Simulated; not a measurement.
# Ni2GaNb, r2SCAN: a self-consistent calculation at fixed positions

Program: an electronic-structure code (development build), plane waves with its own PAW datasets. The cell is a known structure type with other elements put in, at an estimated volume. It was generated, and needn't be a real material.

## Input

Lengths are in Å, energies in eV and positions fractional. Keys for the starting density, mixing and convergence are left out.

```yaml
crystal:
  lattice:
    - [0.0, 2.984231, 2.984231]
    - [2.984231, 0.0, 2.984231]
    - [2.984231, 2.984231, 0.0]
  atoms:
    - { symbol: Ni, position: [0.25, 0.25, 0.25] }
    - { symbol: Ni, position: [0.75, 0.75, 0.75] }
    - { symbol: Ga, position: [0.0, 0.0, 0.0] }
    - { symbol: Nb, position: [0.5, 0.5, 0.5] }
kpoints:
  mp_grid: { grid: [5, 5, 5], shift: [0.0, 0.0, 0.0] }
magnetization:
  spin_polarized: false
scf:
  occupations: { method: methfessel_paxton, width: 0.259 }
  lower_state_search: "off"
hamiltonian:
  pseudopotentials: { kind: paw }
  xc: r2scan
basis:
  ecutwfc: 500
```

## Result

- Free energy: -20045.9539 eV per cell, -5011.4885 eV per atom (its zero depends on the PAW datasets)
- Energy extrapolated to zero smearing: -20045.9565 eV per cell
- Valence electrons: 62
- k-points at the start of the run: 10
- Spin: not polarised

Electrons near each atom are the smooth valence density's integral over a sphere (radii in Å: Ni 1.38, Ga 1.40, Nb 1.40). The spheres may overlap, only waves up to 11 Å⁻¹ are summed, and the values aren't ionic charges.

| Atom | Electrons |
|---|---|
| Ni 1 | 18.05 |
| Ni 2 | 18.05 |
| Ga 3 | 12.49 |
| Nb 4 | 11.46 |

Long-wave Fourier components of the smooth valence density, as the integral over the cell of the density times exp(-iG·r), in electrons:

| h k l | d, Å | Re | Im |
|---|---|---|---|
| 0 1 0 | 3.446 | 2.01 | 0.00 |
| 1 0 0 | 3.446 | 2.01 | 0.00 |
| 1 1 1 | 3.446 | 2.01 | 0.00 |
| 0 0 1 | 3.446 | 2.01 | 0.00 |
| 0 1 1 | 2.984 | -11.5 | 0.00 |
| 1 0 1 | 2.984 | -11.5 | 0.00 |
| 1 1 0 | 2.984 | -11.5 | 0.00 |
| 1 1 2 | 2.110 | 33.1 | 0.00 |
| 1 2 1 | 2.110 | 33.1 | 0.00 |
| 1 -1 0 | 2.110 | 33.1 | 0.00 |
| 2 1 1 | 2.110 | 33.1 | 0.00 |
| 0 1 -1 | 2.110 | 33.1 | 0.00 |
| 1 0 -1 | 2.110 | 33.1 | 0.00 |
| 0 1 2 | 1.800 | 3.41 | 0.00 |

This state isn't known to be the ground state. Spin polarisation was switched off, and a magnetic state may lie much lower.
